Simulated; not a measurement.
# Cs4In6, r2SCAN: a self-consistent calculation at fixed positions

Program: an electronic-structure code (development build), plane waves with its own PAW datasets. The cell is strained, with displaced atoms. It was generated, and needn't be a real material.

## Input

Lengths are in Å, energies in eV and positions fractional. Keys for the starting density, mixing and convergence are left out.

```yaml
crystal:
  lattice:
    - [0.008929, 6.901427, 0.015835]
    - [6.902825, 0.008929, -0.027015]
    - [3.488154, 3.436258, -8.245362]
  atoms:
    - { symbol: Cs, position: [0.263576, 0.745328, 0.50034] }
    - { symbol: In, position: [0.990176, 0.287336, 0.017359] }
    - { symbol: In, position: [0.697812, 0.017284, 0.986478] }
    - { symbol: In, position: [0.004914, 0.708645, 0.005128] }
    - { symbol: In, position: [0.312531, 0.016568, 0.98589] }
    - { symbol: In, position: [0.137174, 0.149959, 0.717284] }
    - { symbol: In, position: [0.848603, 0.865427, 0.288158] }
    - { symbol: Cs, position: [0.392993, 0.391335, 0.224829] }
    - { symbol: Cs, position: [0.603192, 0.613593, 0.771319] }
    - { symbol: Cs, position: [0.757087, 0.252853, 0.497827] }
kpoints:
  mp_grid: { grid: [3, 3, 3], shift: [0.0, 0.5, 0.0] }
magnetization:
  spin_polarized: false
scf:
  occupations: { method: fermi_dirac }
  lower_state_search: "off"
hamiltonian:
  pseudopotentials: { kind: paw }
  xc: r2scan
basis:
  ecutwfc: 500
```

## Result

- Free energy: -56417.4829 eV per cell, -5641.7483 eV per atom (its zero depends on the PAW datasets)
- Energy extrapolated to zero smearing: -56417.4718 eV per cell
- Valence electrons: 114
- k-points at the start of the run: 14
- Spin: not polarised

Electrons near each atom are the smooth valence density's integral over a sphere (radii in Å: Cs 1.40, In 1.40). The spheres may overlap, only waves up to 11 Å⁻¹ are summed, and the values aren't ionic charges.

| Atom | Electrons |
|---|---|
| Cs 1 | 6.69 |
| In 2 | 11.48 |
| In 3 | 11.51 |
| In 4 | 11.45 |
| In 5 | 11.51 |
| In 6 | 11.43 |
| In 7 | 11.43 |
| Cs 8 | 6.69 |
| Cs 9 | 6.69 |
| Cs 10 | 6.69 |

Long-wave Fourier components of the smooth valence density, as its integral over the cell times exp(-iG·r), in electrons:

| h k l | d, Å | Re | Im |
|---|---|---|---|
| 0 0 1 | 8.239 | 29.6 | 0.41 |
| 0 1 1 | 6.385 | 20.6 | -0.93 |
| 1 0 0 | 6.376 | 17.8 | 1.14 |
| 1 0 1 | 6.355 | 19.7 | -1.56 |
| 0 1 0 | 6.349 | 20.6 | -3.02 |
| 1 1 1 | 4.887 | 8.62 | 0.86 |
| 1 -1 0 | 4.874 | 7.36 | 2.48 |
| 0 1 2 | 4.315 | 0.97 | 3.61 |
| 1 0 -1 | 4.308 | -0.28 | 1.38 |
| 1 0 2 | 4.288 | 0.33 | -3.36 |
| 0 1 -1 | 4.282 | 2.87 | -3.65 |
| 1 -1 -1 | 4.211 | -6.28 | -1.61 |
| 1 1 2 | 4.207 | -5.73 | 0.08 |
| 1 1 0 | 4.199 | -3.33 | 0.26 |

This state isn't known to be the ground state.
